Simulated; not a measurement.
# ThPd2Ge2, LDA +U: a self-consistent calculation at fixed positions

Program: an electronic-structure code (development build), plane waves with its own PAW datasets. The cell is a crystal's, with a point defect. It was generated, and needn't be a real material.

## Input

Lengths are in Å, energies in eV and positions fractional. Keys for the starting density, mixing and convergence are left out.

```yaml
crystal:
  lattice:
    - [-0.014002, 4.326811, 0.022994]
    - [4.253691, -0.014002, 0.004175]
    - [2.114934, 2.129358, -5.062422]
  atoms:
    - { symbol: Th, position: [0.002878, 0.009413, 0.995338] }
    - { symbol: Pd, position: [0.737664, 0.252568, 0.492451] }
    - { symbol: Ge, position: [0.259647, 0.754424, 0.489681] }
    - { symbol: Pd, position: [0.375949, 0.358331, 0.249854] }
    - { symbol: Ge, position: [0.611175, 0.624492, 0.767709] }
kpoints:
  mp_grid: { grid: [5, 5, 4], shift: [0.0, 0.5, 0.0] }
magnetization:
  spin_polarized: false
scf:
  occupations: { method: fermi_dirac }
  lower_state_search: "off"
hamiltonian:
  pseudopotentials: { kind: paw }
  xc: lda
  hubbard:
    projectors: all-electron-ortho-atomic
    sites: [{ species: Pd, l: d, u_eff: 2.42 }]
basis:
  ecutwfc: 420
```

## Result

- Free energy: -34994.5538 eV per cell, -6998.9108 eV per atom (its zero depends on the PAW datasets)
- Energy extrapolated to zero smearing: -34994.5144 eV per cell
- Valence electrons: 76
- k-points at the start of the run: 51
- Spin: not polarised

Electrons near each atom are the smooth valence density's integral over a sphere (radii in Å: Th 1.40, Pd 1.40, Ge 1.40). The spheres may overlap, only waves up to 11 Å⁻¹ are summed, and the values aren't ionic charges.

| Atom | Electrons |
|---|---|
| Th 1 | 8.46 |
| Pd 2 | 17.64 |
| Ge 3 | 13.22 |
| Pd 4 | 17.76 |
| Ge 5 | 13.27 |

Eigenvalues of the Hubbard occupation matrices (for one spin):

- Pd 2 4d: 0.91 0.93 0.93 0.95 0.96
- Pd 4 4d: 0.92 0.92 0.94 0.94 0.95

Long-wave Fourier components of the smooth valence density, as its integral over the cell times exp(-iG·r), in electrons:

| h k l | d, Å | Re | Im |
|---|---|---|---|
| 0 0 1 | 5.076 | -18.2 | -4.67 |
| 1 0 0 | 3.995 | -14.2 | 0.08 |
| 1 0 1 | 3.965 | -10.2 | -0.45 |
| 0 1 0 | 3.926 | -10.6 | -6.24 |
| 0 1 1 | 3.920 | -13.6 | 4.50 |
| 1 -1 0 | 3.043 | 3.73 | -1.12 |
| 1 1 1 | 3.023 | 3.73 | -0.26 |
| 1 0 -1 | 2.679 | 16.8 | -1.77 |
| 1 0 2 | 2.652 | 14.5 | 1.73 |
| 0 1 -1 | 2.651 | 16.3 | 1.70 |
| 0 1 2 | 2.646 | 14.0 | -0.93 |
| 1 -1 -1 | 2.617 | 24.8 | 1.19 |
| 1 1 0 | 2.608 | 21.6 | 1.07 |
| 1 -1 1 | 2.603 | 20.8 | 0.55 |

This state isn't known to be the ground state.
